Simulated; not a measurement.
# B2Ge5Ir6, r2SCAN +U: a self-consistent calculation at fixed positions

Program: an electronic-structure code (development build), plane waves with its own PAW datasets. The cell is disordered. It was generated, and needn't be a real material.

## Input

Lengths are in Å, energies in eV and positions fractional. Keys for the starting density, mixing and convergence are left out.

```yaml
crystal:
  lattice:
    - [5.396741, 0.545753, 0.406758]
    - [-1.752552, 5.981588, 0.400722]
    - [0.489839, -0.164905, 5.505379]
  atoms:
    - { symbol: B, position: [0.969645, 0.431085, 0.373045] }
    - { symbol: Ge, position: [0.167348, 0.129533, 0.169587] }
    - { symbol: Ge, position: [0.00798, 0.154431, 0.588807] }
    - { symbol: Ge, position: [0.258475, 0.966166, 0.793165] }
    - { symbol: B, position: [0.763183, 0.643773, 0.541141] }
    - { symbol: Ge, position: [0.030688, 0.747007, 0.180596] }
    - { symbol: Ge, position: [0.254773, 0.700643, 0.498256] }
    - { symbol: Ir, position: [0.579675, 0.575036, 0.202592] }
    - { symbol: Ir, position: [0.284148, 0.509761, 0.879992] }
    - { symbol: Ir, position: [0.832031, 0.290012, 0.016263] }
    - { symbol: Ir, position: [0.596539, 0.286549, 0.636923] }
    - { symbol: Ir, position: [0.676579, 0.901011, 0.87619] }
    - { symbol: Ir, position: [0.680343, 0.968793, 0.352996] }
kpoints:
  mp_grid: { grid: [4, 3, 4], shift: [0.5, 0.0, 0.5] }
magnetization:
  spin_polarized: false
scf:
  occupations: { method: fermi_dirac }
  lower_state_search: "off"
hamiltonian:
  pseudopotentials: { kind: paw }
  xc: r2scan
  hubbard:
    projectors: all-electron-ortho-atomic
    sites: [{ species: Ir, l: d, u_eff: 2.39 }]
basis:
  ecutwfc: 500
```

## Result

- Free energy: -93499.8234 eV per cell, -7192.2941 eV per atom (its zero depends on the PAW datasets)
- Energy extrapolated to zero smearing: -93499.6960 eV per cell
- Valence electrons: 178
- k-points at the start of the run: 24
- Spin: not polarised

Electrons near each atom are the smooth valence density's integral over a sphere (radii in Å: B 1.15, Ge 1.40, Ir 1.40). The spheres may overlap, only waves up to 11 Å⁻¹ are summed, and the values aren't ionic charges.

| Atom | Electrons |
|---|---|
| B 1 | 2.86 |
| Ge 2 | 13.35 |
| Ge 3 | 13.60 |
| Ge 4 | 13.55 |
| B 5 | 2.70 |
| Ge 6 | 13.62 |
| Ge 7 | 13.53 |
| Ir 8 | 16.35 |
| Ir 9 | 16.20 |
| Ir 10 | 16.33 |
| Ir 11 | 16.31 |
| Ir 12 | 16.18 |
| Ir 13 | 16.35 |

Eigenvalues of the Hubbard occupation matrices (for one spin):

- Ir 8 5d: 0.71 0.75 0.81 0.85 0.90
- Ir 9 5d: 0.71 0.73 0.84 0.86 0.91
- Ir 10 5d: 0.75 0.77 0.81 0.83 0.85
- Ir 11 5d: 0.74 0.77 0.79 0.85 0.89
- Ir 12 5d: 0.72 0.75 0.81 0.85 0.90
- Ir 13 5d: 0.74 0.76 0.79 0.84 0.89

Long-wave Fourier components of the smooth valence density, as its integral over the cell times exp(-iG·r), in electrons:

| h k l | d, Å | Re | Im |
|---|---|---|---|
| 0 1 0 | 6.142 | 11.7 | -1.08 |
| 0 0 1 | 5.455 | 9.03 | -0.55 |
| 1 0 0 | 5.281 | -1.04 | 3.88 |
| 1 -1 0 | 4.420 | -2.07 | 16.7 |
| 0 1 1 | 4.162 | 7.70 | 5.49 |
| 1 0 1 | 4.149 | 15.0 | -9.08 |
| 0 1 -1 | 4.000 | -21.3 | -6.16 |
| 1 1 0 | 3.687 | 23.2 | -2.00 |
| 1 -1 1 | 3.632 | 2.87 | -11.6 |
| 1 0 -1 | 3.517 | -7.11 | 10.7 |
| 1 1 1 | 3.272 | -13.2 | -0.47 |
| 1 -1 -1 | 3.265 | 10.9 | 13.3 |
| 0 2 0 | 3.071 | -1.52 | -7.66 |
| 1 -2 0 | 2.893 | 3.11 | 6.09 |

This state isn't known to be the ground state.
